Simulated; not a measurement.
# Lu4Se8Ge2, PBE: a self-consistent calculation at fixed positions

Program: an electronic-structure code (development build), plane waves with its own PAW datasets. The cell is a known structure type with other elements put in, then strained and with its atoms displaced. It was generated, and needn't be a real material.

## Input

Lengths are in Å, energies in eV and positions fractional. Keys for the starting density, mixing and convergence are left out.

```yaml
crystal:
  lattice:
    - [6.872126, -0.052149, 0.050479]
    - [-0.052828, 6.901437, 0.171988]
    - [-2.520086, 0.214189, 8.006413]
  atoms:
    - { symbol: Lu, position: [0.746725, 0.166948, 0.064896] }
    - { symbol: Lu, position: [0.272598, 0.69422, 0.962515] }
    - { symbol: Lu, position: [0.749726, 0.198672, 0.577244] }
    - { symbol: Lu, position: [0.215296, 0.725206, 0.443095] }
    - { symbol: Se, position: [0.103968, 0.243823, 0.382492] }
    - { symbol: Se, position: [0.901358, 0.84631, 0.600774] }
    - { symbol: Se, position: [0.114405, 0.242108, 0.921769] }
    - { symbol: Se, position: [0.910696, 0.765108, 0.080873] }
    - { symbol: Se, position: [0.502242, 0.49753, 0.298515] }
    - { symbol: Se, position: [0.459132, 0.998037, 0.75295] }
    - { symbol: Ge, position: [0.298604, 0.212138, 0.20314] }
    - { symbol: Ge, position: [0.763913, 0.743482, 0.84041] }
    - { symbol: Se, position: [0.481722, 0.963314, 0.261367] }
    - { symbol: Se, position: [0.536939, 0.464831, 0.737934] }
kpoints:
  mp_grid: { grid: [3, 3, 3], shift: [0.0, 0.5, 0.5] }
magnetization:
  spin_polarized: false
scf:
  occupations: { method: fermi_dirac }
  lower_state_search: "off"
hamiltonian:
  pseudopotentials: { kind: paw }
  xc: pbe
basis:
  ecutwfc: 420
```

## Result

- Free energy: -111279.5759 eV per cell, -7948.5411 eV per atom (its zero depends on the PAW datasets)
- Energy extrapolated to zero smearing: -111279.4329 eV per cell
- Valence electrons: 256
- k-points at the start of the run: 14
- Spin: not polarised

Electrons near each atom are the smooth valence density's integral over a sphere (radii in Å: Lu 1.40, Se 1.40, Ge 1.40). The spheres may overlap, only waves up to 11 Å⁻¹ are summed, and the values aren't ionic charges.

| Atom | Electrons |
|---|---|
| Lu 1 | 22.62 |
| Lu 2 | 22.59 |
| Lu 3 | 22.73 |
| Lu 4 | 22.60 |
| Se 5 | 15.04 |
| Se 6 | 15.07 |
| Se 7 | 15.02 |
| Se 8 | 15.46 |
| Se 9 | 15.03 |
| Se 10 | 14.96 |
| Ge 11 | 13.56 |
| Ge 12 | 13.49 |
| Se 13 | 15.32 |
| Se 14 | 14.99 |

Long-wave Fourier components of the smooth valence density, as its integral over the cell times exp(-iG·r), in electrons:

| h k l | d, Å | Re | Im |
|---|---|---|---|
| 0 0 1 | 8.017 | 9.05 | -3.22 |
| 0 1 0 | 6.895 | 20.8 | 0.29 |
| 1 0 0 | 6.570 | -12.1 | -2.73 |
| 1 0 -1 | 6.019 | 29.6 | -0.05 |
| 0 1 1 | 5.360 | -13.8 | 4.19 |
| 0 1 -1 | 5.104 | 13.2 | 5.13 |
| 1 1 0 | 4.757 | 32.7 | 26.3 |
| 1 -1 0 | 4.756 | -17.0 | 14.4 |
| 1 -1 -1 | 4.620 | 1.98 | 4.30 |
| 1 0 1 | 4.479 | -27.3 | 1.19 |
| 1 1 -1 | 4.454 | -17.7 | -5.38 |
| 0 0 2 | 4.009 | 13.3 | 3.10 |
| 1 0 -2 | 3.979 | 1.22 | 3.02 |
| 1 1 1 | 3.804 | -20.8 | 5.55 |

This state isn't known to be the ground state.
